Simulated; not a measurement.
# Cd2, a composed functional: a self-consistent calculation at fixed positions

Program: an electronic-structure code (development build), plane waves with its own PAW datasets. The cell is a known structure type with other elements put in, at an estimated volume. It was generated, and needn't be a real material.

## Input

Lengths are in Å, energies in eV and positions fractional. Keys for the starting density, mixing and convergence are left out.

```yaml
crystal:
  lattice:
    - [3.694781, 0.0, 0.0]
    - [-1.847391, 3.199778, 0.0]
    - [0.0, 0.0, 6.000729]
  atoms:
    - { symbol: Cd, position: [0.33333, 0.66667, 0.25] }
    - { symbol: Cd, position: [0.66666, 0.33333, 0.75] }
kpoints:
  mp_grid: { grid: [6, 6, 3], shift: [0.0, 0.0, 0.5] }
magnetization:
  spin_polarized: false
scf:
  occupations: { method: gaussian, width: 0.0101 }
  lower_state_search: "off"
hamiltonian:
  pseudopotentials: { kind: paw }
  xc: { exchange: r2scan, correlation: pbesol }
basis:
  ecutwfc: 500
```

## Result

- Free energy: -16552.7922 eV per cell, -8276.3961 eV per atom (its zero depends on the PAW datasets)
- Energy extrapolated to zero smearing: -16552.7917 eV per cell
- Valence electrons: 40
- k-points at the start of the run: 14
- Spin: not polarised

Electrons near each atom are the smooth valence density's integral over a sphere (radii in Å: Cd 1.40). The spheres may overlap, only waves up to 11 Å⁻¹ are summed, and the values aren't ionic charges.

| Atom | Electrons |
|---|---|
| Cd 1 | 18.55 |
| Cd 2 | 18.55 |

Long-wave Fourier components of the smooth valence density, as its integral over the cell times exp(-iG·r), in electrons:

| h k l | d, Å | Re | Im |
|---|---|---|---|
| 0 1 0 | 3.200 | -14.0 | 0.00 |
| 1 0 0 | 3.200 | -14.0 | 0.00 |
| 1 -1 0 | 3.200 | -14.0 | 0.00 |
| 0 0 2 | 3.000 | -26.9 | 0.00 |
| 0 1 1 | 2.824 | 22.4 | 0.00 |
| 0 1 -1 | 2.824 | -22.4 | 0.00 |
| 1 0 1 | 2.824 | -22.4 | 0.00 |
| 1 0 -1 | 2.824 | 22.4 | 0.00 |
| 1 -1 1 | 2.824 | 22.4 | 0.00 |
| 1 -1 -1 | 2.824 | -22.4 | 0.00 |
| 0 1 2 | 2.189 | 10.3 | 0.00 |
| 0 1 -2 | 2.189 | 10.3 | 0.00 |
| 1 0 2 | 2.189 | 10.3 | 0.00 |
| 1 0 -2 | 2.189 | 10.3 | 0.00 |

This state isn't known to be the ground state.
